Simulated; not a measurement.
# Pd6Lu2B2, r2SCAN: a self-consistent calculation at fixed positions

Program: an electronic-structure code (development build), plane waves with its own PAW datasets. The cell is strained, with displaced atoms. It was generated, and needn't be a real material.

## Input

Lengths are in Å, energies in eV and positions fractional. Keys for the starting density, mixing and convergence are left out.

```yaml
crystal:
  lattice:
    - [3.80304, 0.056763, -3.893721]
    - [0.02764, 4.053176, -0.029122]
    - [3.963895, -0.001482, 4.054576]
  atoms:
    - { symbol: Pd, position: [0.259193, 0.498477, 0.772281] }
    - { symbol: Pd, position: [0.742875, 0.483086, 0.262075] }
    - { symbol: Pd, position: [0.008623, 0.999688, 0.500727] }
    - { symbol: Pd, position: [0.494437, 0.000605, 0.051704] }
    - { symbol: Pd, position: [0.26433, 0.54318, 0.258014] }
    - { symbol: Pd, position: [0.704997, 0.503223, 0.75394] }
    - { symbol: Lu, position: [0.005488, 0.987805, 0.989945] }
    - { symbol: Lu, position: [0.520554, 0.972635, 0.510047] }
    - { symbol: B, position: [0.001566, 0.495856, 0.499401] }
    - { symbol: B, position: [0.488571, 0.507081, 0.015794] }
kpoints:
  mp_grid: { grid: [4, 5, 3], shift: [0.5, 0.0, 0.5] }
magnetization:
  spin_polarized: false
scf:
  occupations: { method: fermi_dirac }
  lower_state_search: "off"
hamiltonian:
  pseudopotentials: { kind: paw }
  xc: r2scan
basis:
  ecutwfc: 500
```

## Result

- Free energy: -71715.6606 eV per cell, -7171.5661 eV per atom (its zero depends on the PAW datasets)
- Energy extrapolated to zero smearing: -71715.5797 eV per cell
- Valence electrons: 164
- k-points at the start of the run: 30
- Spin: not polarised

Electrons near each atom are the smooth valence density's integral over a sphere (radii in Å: Pd 1.40, Lu 1.40, B 1.15). The spheres may overlap, only waves up to 11 Å⁻¹ are summed, and the values aren't ionic charges.

| Atom | Electrons |
|---|---|
| Pd 1 | 18.16 |
| Pd 2 | 18.15 |
| Pd 3 | 17.96 |
| Pd 4 | 18.07 |
| Pd 5 | 18.21 |
| Pd 6 | 18.06 |
| Lu 7 | 23.11 |
| Lu 8 | 23.32 |
| B 9 | 3.71 |
| B 10 | 4.46 |

Long-wave Fourier components of the smooth valence density, as its integral over the cell times exp(-iG·r), in electrons:

| h k l | d, Å | Re | Im |
|---|---|---|---|
| 0 0 1 | 5.669 | -0.27 | -2.54 |
| 1 0 0 | 5.441 | -7.25 | -0.07 |
| 0 1 0 | 4.053 | 8.04 | 7.40 |
| 1 0 -1 | 3.971 | 8.07 | -6.93 |
| 1 0 1 | 3.881 | 8.36 | -3.12 |
| 0 1 -1 | 3.297 | -2.61 | 0.24 |
| 0 1 1 | 3.296 | 0.60 | -3.72 |
| 1 1 0 | 3.282 | 10.1 | -1.30 |
| 1 -1 0 | 3.219 | 2.19 | 2.76 |
| 1 1 -1 | 2.858 | 14.8 | 2.02 |
| 0 0 2 | 2.834 | 11.5 | -0.64 |
| 1 1 1 | 2.823 | 12.8 | 4.64 |
| 1 -1 -1 | 2.816 | 14.3 | -15.1 |
| 1 -1 1 | 2.783 | 12.5 | 5.35 |

This state isn't known to be the ground state.
